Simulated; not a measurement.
# B12, a composed functional: a self-consistent calculation at fixed positions

Program: an electronic-structure code (development build), plane waves with its own PAW datasets. The cell is a slab in vacuum. It was generated, and needn't be a real material.

## Input

Lengths are in Å, energies in eV and positions fractional. Keys for the starting density, mixing and convergence are left out.

```yaml
crystal:
  lattice:
    - [5.247268, 0.0, 0.0]
    - [-2.381358, 4.30816, 0.0]
    - [0.0, 0.0, 20.72449143]
  atoms:
    - { symbol: B, position: [0.75683, 0.919848, 0.44780465] }
    - { symbol: B, position: [0.834494, 0.786778, 0.52614558] }
    - { symbol: B, position: [0.733945, 0.55161, 0.45207571] }
    - { symbol: B, position: [0.387691, 0.884643, 0.45611854] }
    - { symbol: B, position: [0.401873, 0.236073, 0.45638834] }
    - { symbol: B, position: [0.579282, 0.630629, 0.58985725] }
    - { symbol: B, position: [0.080123, 0.17624, 0.41118393] }
    - { symbol: B, position: [0.230869, 0.967061, 0.52915639] }
    - { symbol: B, position: [0.10235, 0.592147, 0.41014276] }
    - { symbol: B, position: [0.08493, 0.58972, 0.49586419] }
    - { symbol: B, position: [0.060551, 0.201024, 0.49866366] }
    - { symbol: B, position: [0.179603, 0.450486, 0.58072901] }
kpoints:
  mp_grid: { grid: [4, 4, 1], shift: [0.5, 0.0, 0.0] }
magnetization:
  spin_polarized: false
scf:
  occupations: { method: cold, width: 0.0557 }
  lower_state_search: "off"
hamiltonian:
  pseudopotentials: { kind: paw }
  xc: { exchange: rpw86, correlation: lyp }
efield:
  axis: 3
  dipole_correction: true
basis:
  ecutwfc: 420
```

## Result

- Free energy: -1889.7311 eV per cell, -157.4776 eV per atom (its zero depends on the PAW datasets)
- Energy extrapolated to zero smearing: -1889.7304 eV per cell
- Valence electrons: 36
- k-points at the start of the run: 8
- Spin: not polarised

Electrons near each atom are the smooth valence density's integral over a sphere (radii in Å: B 1.15). The spheres may overlap, only waves up to 11 Å⁻¹ are summed, and the values aren't ionic charges.

| Atom | Electrons |
|---|---|
| B 1 | 3.24 |
| B 2 | 3.17 |
| B 3 | 3.13 |
| B 4 | 3.33 |
| B 5 | 3.29 |
| B 6 | 2.43 |
| B 7 | 2.86 |
| B 8 | 2.98 |
| B 9 | 2.72 |
| B 10 | 3.29 |
| B 11 | 3.24 |
| B 12 | 2.42 |

Long-wave Fourier components of the smooth valence density, as its integral over the cell times exp(-iG·r), in electrons:

| h k l | d, Å | Re | Im |
|---|---|---|---|
| 0 0 1 | 20.724 | -33.0 | -2.66 |
| 0 0 2 | 10.362 | 25.2 | 4.73 |
| 0 0 3 | 6.908 | -15.3 | -5.81 |
| 0 0 4 | 5.181 | 6.35 | 5.82 |
| 1 0 0 | 4.592 | 4.11 | -3.56 |
| 1 0 1 | 4.484 | -3.88 | 1.99 |
| 1 0 -1 | 4.484 | -3.69 | 4.35 |
| 1 -1 0 | 4.369 | 3.17 | 0.99 |
| 0 1 0 | 4.308 | -1.10 | 2.57 |
| 1 -1 1 | 4.275 | -3.40 | 0.52 |
| 1 -1 -1 | 4.275 | -2.34 | -1.55 |
| 0 1 1 | 4.218 | -0.28 | -3.60 |
| 0 1 -1 | 4.218 | 1.52 | -1.26 |
| 1 0 2 | 4.199 | 3.00 | -0.54 |

This state isn't known to be the ground state.
